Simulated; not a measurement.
# C6Tl4, a composed functional: a self-consistent calculation at fixed positions

Program: an electronic-structure code (development build), plane waves with its own PAW datasets. The cell is a known structure type with other elements put in, then strained and with its atoms displaced. It was generated, and needn't be a real material.

## Input

Lengths are in Å, energies in eV and positions fractional. Keys for the starting density, mixing and convergence are left out.

```yaml
crystal:
  lattice:
    - [0.025815, 0.064859, 4.104526]
    - [0.062877, -5.68569, 1.963373]
    - [7.018512, -0.093357, -2.009125]
  atoms:
    - { symbol: C, position: [0.815471, 0.004733, 0.001782] }
    - { symbol: C, position: [0.580141, 0.505372, 0.488846] }
    - { symbol: C, position: [0.915289, 0.533808, 0.158656] }
    - { symbol: C, position: [0.297655, 0.473365, 0.833933] }
    - { symbol: C, position: [0.546431, 0.015898, 0.33948] }
    - { symbol: C, position: [0.214494, 0.959111, 0.67135] }
    - { symbol: Tl, position: [0.553537, 0.725391, 0.898185] }
    - { symbol: Tl, position: [0.420285, 0.260475, 0.095934] }
    - { symbol: Tl, position: [0.451063, 0.223976, 0.596418] }
    - { symbol: Tl, position: [0.058442, 0.76757, 0.398223] }
kpoints:
  mp_grid: { grid: [3, 2, 2], shift: [0, 0, 0] }
magnetization:
  spin_polarized: false
scf:
  occupations: { method: fermi_dirac, width: 0.0521 }
hamiltonian:
  pseudopotentials: { kind: paw }
  xc:
    exchange: pbe
    correlation: pbe
    exx: { coeff: 0.152, omega: 0.152 }
basis:
  ecutwfc: 420
```

## Result

The hybrid ran on the mesh above. Its free energy and density were then corrected to a 5×3×3 mesh, by adding the change that a PBE run showed between the two meshes.

- Free energy: -47260.1236 eV per cell, -4726.0124 eV per atom (its zero depends on the PAW datasets)
- Valence electrons: 76
- k-points at the start of the run: 8
- Spin: not polarised

Electrons near each atom are the smooth valence density's integral over a sphere (radii in Å: C 1.06, Tl 1.40). The spheres may overlap, only waves up to 11 Å⁻¹ are summed, and the values aren't ionic charges.

| Atom | Electrons |
|---|---|
| C 1 | 3.35 |
| C 2 | 3.32 |
| C 3 | 3.40 |
| C 4 | 3.50 |
| C 5 | 3.49 |
| C 6 | 3.46 |
| Tl 7 | 11.71 |
| Tl 8 | 11.58 |
| Tl 9 | 11.52 |
| Tl 10 | 11.61 |

Long-wave Fourier components of the smooth valence density, as its integral over the cell times exp(-iG·r), in electrons:

| h k l | d, Å | Re | Im |
|---|---|---|---|
| 0 0 1 | 7.030 | 0.15 | -0.04 |
| 0 1 0 | 5.715 | 0.57 | 0.66 |
| 0 1 1 | 4.474 | -3.82 | -0.63 |
| 0 1 -1 | 4.397 | -3.90 | -0.33 |
| 1 0 0 | 3.765 | -17.2 | -6.15 |
| 1 0 -1 | 3.753 | -8.96 | 14.4 |
| 1 1 0 | 3.706 | -5.01 | 15.6 |
| 1 1 -1 | 3.673 | -14.7 | -9.18 |
| 0 0 2 | 3.515 | 10.3 | 0.72 |
| 0 1 2 | 3.018 | -24.5 | -2.15 |
| 1 0 1 | 3.007 | -3.37 | -3.76 |
| 1 0 -2 | 2.989 | -0.91 | -3.81 |
| 1 1 1 | 2.989 | 2.86 | -3.81 |
| 0 1 -2 | 2.971 | 24.2 | -0.12 |

This state isn't known to be the ground state.
